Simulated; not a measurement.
# BeNa3O6, PBE: a self-consistent calculation at fixed positions

Program: an electronic-structure code (development build), plane waves with its own PAW datasets. The cell is a known structure type with other elements put in, then strained and with its atoms displaced. It was generated, and needn't be a real material.

## Input

Lengths are in Å, energies in eV and positions fractional. Keys for the starting density, mixing and convergence are left out.

```yaml
crystal:
  lattice:
    - [0.02301, 5.265752, 0.015845]
    - [2.682805, -2.610156, 3.787989]
    - [2.617982, 2.633187, -3.725826]
  atoms:
    - { symbol: Be, position: [0.022124, 0.011708, 0.987377] }
    - { symbol: Na, position: [0.465044, 0.456853, 0.469785] }
    - { symbol: Na, position: [0.718126, 0.261605, 0.788532] }
    - { symbol: Na, position: [0.170787, 0.713451, 0.274858] }
    - { symbol: O, position: [0.235839, 0.229324, 0.773279] }
    - { symbol: O, position: [0.771961, 0.749821, 0.185927] }
    - { symbol: O, position: [0.210806, 0.229011, 0.238232] }
    - { symbol: O, position: [0.772271, 0.728517, 0.767372] }
    - { symbol: O, position: [0.794542, 0.249904, 0.256239] }
    - { symbol: O, position: [0.273206, 0.739889, 0.738099] }
kpoints:
  mp_grid: { grid: [4, 4, 4], shift: [0.5, 0.0, 0.5] }
magnetization:
  spin_polarized: false
scf:
  occupations: { method: fermi_dirac }
  lower_state_search: "off"
hamiltonian:
  pseudopotentials: { kind: paw }
  xc: pbe
basis:
  ecutwfc: 420
```

## Result

- Free energy: -7943.8869 eV per cell, -794.3887 eV per atom (its zero depends on the PAW datasets)
- Energy extrapolated to zero smearing: -7943.6801 eV per cell
- Valence electrons: 65
- k-points at the start of the run: 32
- Spin: not polarised

Electrons near each atom are the smooth valence density's integral over a sphere (radii in Å: Be 1.31, Na 1.40, O 0.95). The spheres may overlap, only waves up to 11 Å⁻¹ are summed, and the values aren't ionic charges.

| Atom | Electrons |
|---|---|
| Be 1 | 4.40 |
| Na 2 | 10.02 |
| Na 3 | 8.33 |
| Na 4 | 8.35 |
| O 5 | 5.46 |
| O 6 | 5.37 |
| O 7 | 5.47 |
| O 8 | 5.35 |
| O 9 | 5.40 |
| O 10 | 5.38 |

Long-wave Fourier components of the smooth valence density, as its integral over the cell times exp(-iG·r), in electrons:

| h k l | d, Å | Re | Im |
|---|---|---|---|
| 0 1 0 | 4.382 | -8.32 | -2.34 |
| 1 0 0 | 4.327 | -0.48 | -1.21 |
| 1 -1 1 | 4.303 | -0.91 | -1.48 |
| 0 0 1 | 4.287 | -2.68 | -1.10 |
| 0 1 -1 | 3.764 | 4.58 | -1.28 |
| 1 0 1 | 3.751 | 3.39 | -0.54 |
| 1 -1 0 | 3.719 | 4.04 | -3.54 |
| 1 1 0 | 2.685 | 9.29 | 4.67 |
| 1 -2 1 | 2.662 | 11.3 | -0.35 |
| 0 1 1 | 2.650 | 10.3 | 1.52 |
| 2 -1 1 | 2.633 | 11.2 | 11.0 |
| 1 -1 2 | 2.630 | 12.1 | -1.47 |
| 1 0 -1 | 2.630 | 10.2 | 10.1 |
| 0 2 -1 | 2.289 | -5.83 | -1.22 |

This state isn't known to be the ground state.
